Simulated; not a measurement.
# Ca8O2Sb4, PBE: a self-consistent calculation at fixed positions

Program: an electronic-structure code (development build), plane waves with its own PAW datasets. The cell is a slab in vacuum. It was generated, and needn't be a real material.

## Input

Lengths are in Å, energies in eV and positions fractional. Keys for the starting density, mixing and convergence are left out.

```yaml
crystal:
  lattice:
    - [10.585714, 0.0, 0.0]
    - [3.142521, 8.323372, 0.0]
    - [0.0, 0.0, 19.93346504]
  atoms:
    - { symbol: Ca, position: [0.400368, 0.02553, 0.42022396] }
    - { symbol: Ca, position: [0.017871, 0.045794, 0.52339255] }
    - { symbol: Ca, position: [0.708578, 0.992977, 0.47481266] }
    - { symbol: Ca, position: [0.288145, 0.057283, 0.57730507] }
    - { symbol: Ca, position: [0.102458, 0.363688, 0.43992344] }
    - { symbol: Ca, position: [0.707345, 0.362271, 0.54769615] }
    - { symbol: Ca, position: [0.306678, 0.710744, 0.48279936] }
    - { symbol: Ca, position: [0.920144, 0.731359, 0.59573181] }
    - { symbol: O, position: [0.180758, 0.006322, 0.4616628] }
    - { symbol: O, position: [0.787227, 0.063137, 0.55218085] }
    - { symbol: Sb, position: [0.964626, 0.74268, 0.42552644] }
    - { symbol: Sb, position: [0.562894, 0.780767, 0.53344418] }
    - { symbol: Sb, position: [0.826216, 0.256362, 0.40426819] }
    - { symbol: Sb, position: [0.420159, 0.302187, 0.50844336] }
kpoints:
  mp_grid: { grid: [2, 2, 1], shift: [0.0, 0.5, 0.0] }
magnetization:
  spin_polarized: false
scf:
  occupations: { method: fermi_dirac }
hamiltonian:
  pseudopotentials: { kind: paw }
  xc: pbe
basis:
  ecutwfc: 420
efield:
  axis: 3
  dipole_correction: true
```

## Result

- Free energy: -41611.7456 eV per cell, -2972.2675 eV per atom (its zero depends on the PAW datasets)
- Energy extrapolated to zero smearing: -41611.5907 eV per cell
- Valence electrons: 152
- k-points at the start of the run: 2
- Spin: not polarised

Electrons near each atom are the smooth valence density's integral over a sphere (radii in Å: Ca 1.40, O 0.95, Sb 1.40). The spheres may overlap, only waves up to 11 Å⁻¹ are summed, and the values aren't ionic charges.

| Atom | Electrons |
|---|---|
| Ca 1 | 8.43 |
| Ca 2 | 8.69 |
| Ca 3 | 8.84 |
| Ca 4 | 8.39 |
| Ca 5 | 8.31 |
| Ca 6 | 8.34 |
| Ca 7 | 8.33 |
| Ca 8 | 8.25 |
| O 9 | 5.57 |
| O 10 | 5.60 |
| Sb 11 | 13.04 |
| Sb 12 | 13.14 |
| Sb 13 | 13.00 |
| Sb 14 | 13.10 |

Long-wave Fourier components of the smooth valence density, as its integral over the cell times exp(-iG·r), in electrons:

| h k l | d, Å | Re | Im |
|---|---|---|---|
| 0 0 1 | 19.933 | -139 | -7.25 |
| 0 0 2 | 9.967 | 106 | 11.4 |
| 1 0 0 | 9.903 | 5.72 | 7.75 |
| 1 0 1 | 8.869 | -2.44 | -13.7 |
| 1 0 -1 | 8.869 | -2.34 | 2.43 |
| 0 1 0 | 8.323 | 28.1 | -4.82 |
| 1 1 0 | 7.891 | 0.01 | 2.48 |
| 0 1 1 | 7.681 | -32.5 | 5.32 |
| 0 1 -1 | 7.681 | -19.9 | 3.13 |
| 1 1 1 | 7.337 | 0.00 | -4.25 |
| 1 1 -1 | 7.337 | -1.23 | -1.02 |
| 1 0 2 | 7.025 | -4.14 | 14.8 |
| 1 0 -2 | 7.025 | -7.75 | -14.0 |
| 0 0 3 | 6.644 | -63.2 | -10.8 |

This state isn't known to be the ground state.
